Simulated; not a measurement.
# LiBiF6Ta, a composed functional: a self-consistent calculation at fixed positions

Program: an electronic-structure code (development build), plane waves with its own PAW datasets. The cell is a crystal's, with a point defect. It was generated, and needn't be a real material.

## Input

Lengths are in Å, energies in eV and positions fractional. Keys for the starting density, mixing and convergence are left out.

```yaml
crystal:
  lattice:
    - [5.356506, -0.054906, -0.059874]
    - [-2.725803, 4.661174, 0.155991]
    - [-0.022192, -2.958132, 4.760063]
  atoms:
    - { symbol: Li, position: [0.506063, 0.019281, 0.511625] }
    - { symbol: Bi, position: [0.991047, 0.995636, 0.998548] }
    - { symbol: F, position: [0.388837, 0.211728, 0.239316] }
    - { symbol: F, position: [0.032426, 0.42575, 0.237902] }
    - { symbol: F, position: [0.819152, 0.850392, 0.247269] }
    - { symbol: F, position: [0.602128, 0.779864, 0.762679] }
    - { symbol: F, position: [0.984748, 0.589788, 0.770198] }
    - { symbol: F, position: [0.186303, 0.169471, 0.769279] }
    - { symbol: Ta, position: [0.290017, 0.652201, 0.986976] }
kpoints:
  mp_grid: { grid: [3, 3, 2], shift: [0, 0, 0] }
magnetization:
  spin_polarized: false
scf:
  occupations: { method: gaussian, width: 0.0179 }
hamiltonian:
  pseudopotentials: { kind: paw }
  xc: { preset: r2scan0, exx: 0.367 }
total_charge: -1
basis:
  ecutwfc: 500
```

## Result

The hybrid ran on the mesh above. Its free energy and density were then corrected to a 4×5×4 mesh, by adding the change that an r2SCAN run showed between the two meshes.

- Free energy: -27387.2345 eV per cell, -3043.0261 eV per atom (its zero depends on the PAW datasets)
- Valence electrons: 74
- k-points at the start of the run: 10
- Spin: not polarised

Electrons near each atom are the smooth valence density's integral over a sphere (radii in Å: Li 1.40, Bi 1.40, F 0.96, Ta 1.40). The spheres may overlap, only waves up to 11 Å⁻¹ are summed, and the values aren't ionic charges.

| Atom | Electrons |
|---|---|
| Li 1 | 2.63 |
| Bi 2 | 14.17 |
| F 3 | 6.88 |
| F 4 | 6.86 |
| F 5 | 6.89 |
| F 6 | 6.95 |
| F 7 | 7.01 |
| F 8 | 6.95 |
| Ta 9 | 12.00 |

Long-wave Fourier components of the smooth valence density, as its integral over the cell times exp(-iG·r), in electrons:

| h k l | d, Å | Re | Im |
|---|---|---|---|
| 0 0 1 | 4.838 | 21.7 | 0.55 |
| 1 -1 0 | 4.511 | 10.6 | 7.93 |
| 1 0 0 | 4.392 | 13.7 | -9.40 |
| 0 1 -1 | 4.342 | 11.1 | 8.71 |
| 0 1 0 | 4.001 | 5.81 | 7.31 |
| 1 0 -1 | 3.868 | 8.11 | -7.88 |
| 1 -1 1 | 3.850 | 4.25 | 6.49 |
| 1 -1 -1 | 2.932 | 7.49 | 5.14 |
| 1 0 1 | 2.860 | 10.6 | -6.51 |
| 0 1 -2 | 2.784 | 8.81 | 5.29 |
| 1 -2 1 | 2.696 | 1.55 | 0.69 |
| 2 -1 0 | 2.677 | 0.49 | 3.55 |
| 1 1 -1 | 2.651 | 0.94 | 1.63 |
| 0 1 1 | 2.521 | -4.82 | 3.50 |

This state isn't known to be the ground state.
